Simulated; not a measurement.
# YNaS2, r2SCAN: a self-consistent calculation at fixed positions

Program: an electronic-structure code (development build), plane waves with its own PAW datasets. The cell is a known structure type with other elements put in, then strained and with its atoms displaced. It was generated, and needn't be a real material.

## Input

Lengths are in Å, energies in eV and positions fractional. Keys for the starting density, mixing and convergence are left out.

```yaml
crystal:
  lattice:
    - [1.841514, 3.195444, 0.008144]
    - [-1.852208, 3.201618, 0.008966]
    - [-1.850269, 1.088796, 7.310723]
  atoms:
    - { symbol: "Y", position: [0.000888, 0.97797, 0.019974] }
    - { symbol: Na, position: [0.501452, 0.969975, 0.496212] }
    - { symbol: S, position: [0.218364, 0.499305, 0.823696] }
    - { symbol: S, position: [0.742776, 0.543575, 0.171176] }
kpoints:
  mp_grid: { grid: [6, 6, 3], shift: [0.5, 0.0, 0.0] }
magnetization:
  spin_polarized: false
scf:
  occupations: { method: fermi_dirac, width: 0.0443 }
  lower_state_search: "off"
hamiltonian:
  pseudopotentials: { kind: paw }
  xc: r2scan
basis:
  ecutwfc: 500
```

## Result

- Free energy: -7165.8864 eV per cell, -1791.4716 eV per atom (its zero depends on the PAW datasets)
- Energy extrapolated to zero smearing: -7165.8864 eV per cell
- Valence electrons: 32
- k-points at the start of the run: 54
- Spin: not polarised

Electrons near each atom are the smooth valence density's integral over a sphere (radii in Å: Y 1.40, Na 1.40, S 1.32). The spheres may overlap, only waves up to 11 Å⁻¹ are summed, and the values aren't ionic charges.

| Atom | Electrons |
|---|---|
| Y 1 | 9.42 |
| Na 2 | 8.14 |
| S 3 | 5.55 |
| S 4 | 5.75 |

Long-wave Fourier components of the smooth valence density, as the integral over the cell of the density times exp(-iG·r), in electrons:

| h k l | d, Å | Re | Im |
|---|---|---|---|
| 0 0 1 | 7.307 | 6.01 | -1.23 |
| 0 0 2 | 3.654 | 9.10 | -1.41 |
| 0 1 1 | 3.171 | -3.04 | -1.10 |
| 1 1 0 | 3.163 | -2.43 | -0.47 |
| 1 0 0 | 3.162 | -0.73 | 0.10 |
| 1 1 1 | 3.075 | 6.54 | 1.40 |
| 0 1 0 | 3.072 | 6.41 | 2.78 |
| 1 0 -1 | 3.065 | 7.32 | -0.09 |
| 0 1 2 | 2.769 | 14.2 | 0.66 |
| 1 0 1 | 2.762 | 15.5 | 0.07 |
| 1 1 -1 | 2.756 | 14.5 | 2.09 |
| 1 1 2 | 2.591 | -4.42 | -1.95 |
| 0 1 -1 | 2.583 | -4.20 | 0.46 |
| 1 0 -2 | 2.579 | -5.36 | 1.09 |

This state isn't known to be the ground state.
